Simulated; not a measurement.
# B3N6NaSr4, a composed functional: a self-consistent calculation at fixed positions

Program: an electronic-structure code (development build), plane waves with its own PAW datasets. The cell is a slab in vacuum. It was generated, and needn't be a real material.

## Input

Lengths are in Å, energies in eV and positions fractional. Keys for the starting density, mixing and convergence are left out.

```yaml
crystal:
  lattice:
    - [6.589023, 0.0, 0.0]
    - [2.379572, 6.10376, 0.0]
    - [0.0, 0.0, 21.38805119]
  atoms:
    - { symbol: B, position: [0.560239, 0.493954, 0.60059017] }
    - { symbol: B, position: [0.309597, 0.28327, 0.47593864] }
    - { symbol: B, position: [0.026376, 0.022326, 0.60258184] }
    - { symbol: "N", position: [0.617545, 0.613942, 0.55799454] }
    - { symbol: "N", position: [0.130675, 0.437306, 0.47803216] }
    - { symbol: "N", position: [0.94316, 0.945277, 0.40373615] }
    - { symbol: "N", position: [0.464863, 0.108357, 0.47925317] }
    - { symbol: "N", position: [0.953708, 0.923919, 0.55688151] }
    - { symbol: "N", position: [0.624728, 0.630016, 0.39741816] }
    - { symbol: Na, position: [0.802315, 0.778908, 0.48361631] }
    - { symbol: Sr, position: [0.058551, 0.500234, 0.59337821] }
    - { symbol: Sr, position: [0.307452, 0.790515, 0.47700687] }
    - { symbol: Sr, position: [0.7856, 0.2835, 0.48099327] }
    - { symbol: Sr, position: [0.549394, 0.009611, 0.59646695] }
kpoints:
  mp_grid: { grid: [3, 3, 1], shift: [0.5, 0.5, 0.0] }
magnetization:
  spin_polarized: false
scf:
  occupations: { method: fermi_dirac, width: 0.0155 }
  lower_state_search: "off"
hamiltonian:
  pseudopotentials: { kind: paw }
  xc: { exchange: b88, correlation: lda }
efield:
  axis: 3
  dipole_correction: true
basis:
  ecutwfc: 420
```

## Result

- Free energy: -18731.0445 eV per cell, -1337.9318 eV per atom (its zero depends on the PAW datasets)
- Energy extrapolated to zero smearing: -18731.0301 eV per cell
- Valence electrons: 88
- k-points at the start of the run: 5
- Spin: not polarised

Electrons near each atom are the smooth valence density's integral over a sphere (radii in Å: B 1.15, N 1.02, Na 1.40, Sr 1.40). The spheres may overlap, only waves up to 11 Å⁻¹ are summed, and the values aren't ionic charges.

| Atom | Electrons |
|---|---|
| B 1 | 3.36 |
| B 2 | 5.24 |
| B 3 | 3.33 |
| N 4 | 5.10 |
| N 5 | 5.20 |
| N 6 | 4.30 |
| N 7 | 5.24 |
| N 8 | 5.08 |
| N 9 | 4.29 |
| Na 10 | 8.55 |
| Sr 11 | 8.05 |
| Sr 12 | 8.08 |
| Sr 13 | 8.08 |
| Sr 14 | 8.06 |

Long-wave Fourier components of the smooth valence density, as its integral over the cell times exp(-iG·r), in electrons:

| h k l | d, Å | Re | Im |
|---|---|---|---|
| 0 0 1 | 21.388 | -79.3 | 6.67 |
| 0 0 2 | 10.694 | 57.2 | -9.48 |
| 0 0 3 | 7.129 | -30.6 | 6.83 |
| 1 0 0 | 6.139 | 1.45 | 10.8 |
| 0 1 0 | 6.104 | 2.43 | 10.0 |
| 1 0 1 | 5.901 | -0.37 | -9.58 |
| 1 0 -1 | 5.901 | -2.32 | -9.45 |
| 0 1 1 | 5.869 | -0.40 | -9.19 |
| 0 1 -1 | 5.869 | -3.89 | -8.58 |
| 1 1 0 | 5.424 | -6.43 | 2.58 |
| 0 0 4 | 5.347 | 9.18 | 0.02 |
| 1 0 2 | 5.324 | -0.02 | 6.16 |
| 1 0 -2 | 5.324 | 2.11 | 6.13 |
| 0 1 2 | 5.301 | -0.80 | 6.54 |

This state isn't known to be the ground state.
